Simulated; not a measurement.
# Rb2Al2F8, r2SCAN: a self-consistent calculation at fixed positions

Program: an electronic-structure code (development build), plane waves with its own PAW datasets. The cell is strained, with displaced atoms. It was generated, and needn't be a real material.

## Input

Lengths are in Å, energies in eV and positions fractional. Keys for the starting density, mixing and convergence are left out.

```yaml
crystal:
  lattice:
    - [5.115028, -0.140832, -0.235856]
    - [-0.140832, 5.292844, 0.126895]
    - [-0.288821, 0.155391, 6.362191]
  atoms:
    - { symbol: Rb, position: [0.013704, 0.495265, 0.501422] }
    - { symbol: Rb, position: [0.503271, 0.997247, 0.499806] }
    - { symbol: Al, position: [0.00322, 0.008688, 0.997633] }
    - { symbol: Al, position: [0.510976, 0.499162, 0.997781] }
    - { symbol: F, position: [0.281493, 0.2202, 0.000803] }
    - { symbol: F, position: [0.771395, 0.282302, 0.002964] }
    - { symbol: F, position: [0.723034, 0.785551, 0.004842] }
    - { symbol: F, position: [0.226783, 0.714691, 0.997325] }
    - { symbol: F, position: [0.998709, 0.995564, 0.278935] }
    - { symbol: F, position: [0.506473, 0.497093, 0.724872] }
    - { symbol: F, position: [0.00102, 0.001795, 0.71305] }
    - { symbol: F, position: [0.498788, 0.497447, 0.274211] }
kpoints:
  mp_grid: { grid: [4, 4, 3], shift: [0.5, 0.5, 0.0] }
magnetization:
  spin_polarized: false
scf:
  occupations: { method: fermi_dirac, width: 0.0805 }
  lower_state_search: "off"
hamiltonian:
  pseudopotentials: { kind: paw }
  xc: r2scan
basis:
  ecutwfc: 500
```

## Result

- Free energy: -14134.9248 eV per cell, -1177.9104 eV per atom (its zero depends on the PAW datasets)
- Energy extrapolated to zero smearing: -14134.9248 eV per cell
- Valence electrons: 80
- k-points at the start of the run: 24
- Spin: not polarised

Electrons near each atom are the smooth valence density's integral over a sphere (radii in Å: Rb 1.40, Al 1.40, F 0.96). The spheres may overlap, only waves up to 11 Å⁻¹ are summed, and the values aren't ionic charges.

| Atom | Electrons |
|---|---|
| Rb 1 | 7.46 |
| Rb 2 | 7.46 |
| Al 3 | 4.17 |
| Al 4 | 4.67 |
| F 5 | 6.86 |
| F 6 | 6.83 |
| F 7 | 6.85 |
| F 8 | 6.80 |
| F 9 | 6.79 |
| F 10 | 6.81 |
| F 11 | 6.78 |
| F 12 | 6.80 |

Long-wave Fourier components of the smooth valence density, as its integral over the cell times exp(-iG·r), in electrons:

| h k l | d, Å | Re | Im |
|---|---|---|---|
| 0 0 1 | 6.337 | 11.1 | -0.24 |
| 0 1 0 | 5.283 | -0.12 | -0.33 |
| 1 0 0 | 5.094 | -0.58 | -0.11 |
| 1 0 -1 | 4.156 | -1.34 | 0.37 |
| 0 1 1 | 4.150 | -0.57 | -0.18 |
| 0 1 -1 | 3.971 | -0.93 | 0.15 |
| 1 0 1 | 3.808 | -0.97 | 0.42 |
| 1 -1 0 | 3.764 | 14.6 | 0.36 |
| 1 1 0 | 3.577 | 14.6 | 0.88 |
| 1 -1 -1 | 3.385 | 5.39 | -0.32 |
| 0 0 2 | 3.169 | 11.1 | -1.05 |
| 1 1 -1 | 3.159 | 4.48 | 0.09 |
| 1 -1 1 | 3.105 | 4.80 | -0.81 |
| 1 1 1 | 3.073 | 5.16 | 0.29 |

This state isn't known to be the ground state.
